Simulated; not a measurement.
# Pt4Zr4Ge4, r2SCAN: a self-consistent calculation at fixed positions

Program: an electronic-structure code (development build), plane waves with its own PAW datasets. The cell is a known structure type with other elements put in, at an estimated volume, with no exact symmetry. It was generated, and needn't be a real material.

## Input

Lengths are in Å, energies in eV and positions fractional. Keys for the starting density, mixing and convergence are left out.

```yaml
crystal:
  lattice:
    - [6.6088288, 0.00301399, -0.14672767]
    - [0.00180005, 3.88046718, 0.01604048]
    - [-0.16891335, 0.03092763, 7.50389719]
  atoms:
    - { symbol: Pt, position: [0.145677, 0.231436, 0.06172] }
    - { symbol: Pt, position: [0.357814, 0.764695, 0.56432] }
    - { symbol: Pt, position: [0.641789, 0.233133, 0.437593] }
    - { symbol: Pt, position: [0.858334, 0.726159, 0.928056] }
    - { symbol: Zr, position: [0.035851, 0.234114, 0.679362] }
    - { symbol: Zr, position: [0.469848, 0.725549, 0.17755] }
    - { symbol: Zr, position: [0.513071, 0.242713, 0.818158] }
    - { symbol: Zr, position: [0.979145, 0.731475, 0.316906] }
    - { symbol: Ge, position: [0.26086, 0.231761, 0.389035] }
    - { symbol: Ge, position: [0.247313, 0.734184, 0.873627] }
    - { symbol: Ge, position: [0.766396, 0.251451, 0.129869] }
    - { symbol: Ge, position: [0.748132, 0.768952, 0.610936] }
kpoints:
  mp_grid: { grid: [3, 5, 3], shift: [0.5, 0.0, 0.5] }
magnetization:
  spin_polarized: false
scf:
  occupations: { method: methfessel_paxton, width: 0.1084 }
  lower_state_search: "off"
hamiltonian:
  pseudopotentials: { kind: paw }
  xc: r2scan
basis:
  ecutwfc: 500
```

## Result

- Free energy: -84150.3002 eV per cell, -7012.5250 eV per atom (its zero depends on the PAW datasets)
- Energy extrapolated to zero smearing: -84150.3004 eV per cell
- Valence electrons: 176
- k-points at the start of the run: 23
- Spin: not polarised

Electrons near each atom are the smooth valence density's integral over a sphere (radii in Å: Pt 1.40, Zr 1.40, Ge 1.40). The spheres may overlap, only waves up to 11 Å⁻¹ are summed, and the values aren't ionic charges.

| Atom | Electrons |
|---|---|
| Pt 1 | 17.35 |
| Pt 2 | 17.45 |
| Pt 3 | 17.41 |
| Pt 4 | 17.29 |
| Zr 5 | 10.15 |
| Zr 6 | 10.06 |
| Zr 7 | 10.10 |
| Zr 8 | 10.14 |
| Ge 9 | 13.78 |
| Ge 10 | 13.74 |
| Ge 11 | 13.59 |
| Ge 12 | 13.72 |

Long-wave Fourier components of the smooth valence density, as the integral over the cell of the density times exp(-iG·r), in electrons:

| h k l | d, Å | Re | Im |
|---|---|---|---|
| 0 0 1 | 7.498 | -2.01 | 0.97 |
| 1 0 0 | 6.604 | 0.14 | -2.33 |
| 1 0 -1 | 5.069 | 18.6 | -0.66 |
| 1 0 1 | 4.849 | 22.4 | -1.04 |
| 0 1 0 | 3.880 | 2.61 | -0.20 |
| 0 0 2 | 3.749 | 19.3 | 0.46 |
| 0 1 1 | 3.458 | -28.6 | 0.67 |
| 0 1 -1 | 3.435 | 17.5 | -0.46 |
| 1 1 0 | 3.347 | -1.90 | -1.25 |
| 1 -1 0 | 3.344 | -0.71 | -1.60 |
| 1 0 -2 | 3.325 | -11.4 | -0.03 |
| 2 0 0 | 3.302 | -26.3 | 3.24 |
| 1 0 2 | 3.200 | 9.54 | -1.03 |
| 1 -1 -1 | 3.088 | 3.79 | -1.38 |

This state isn't known to be the ground state.
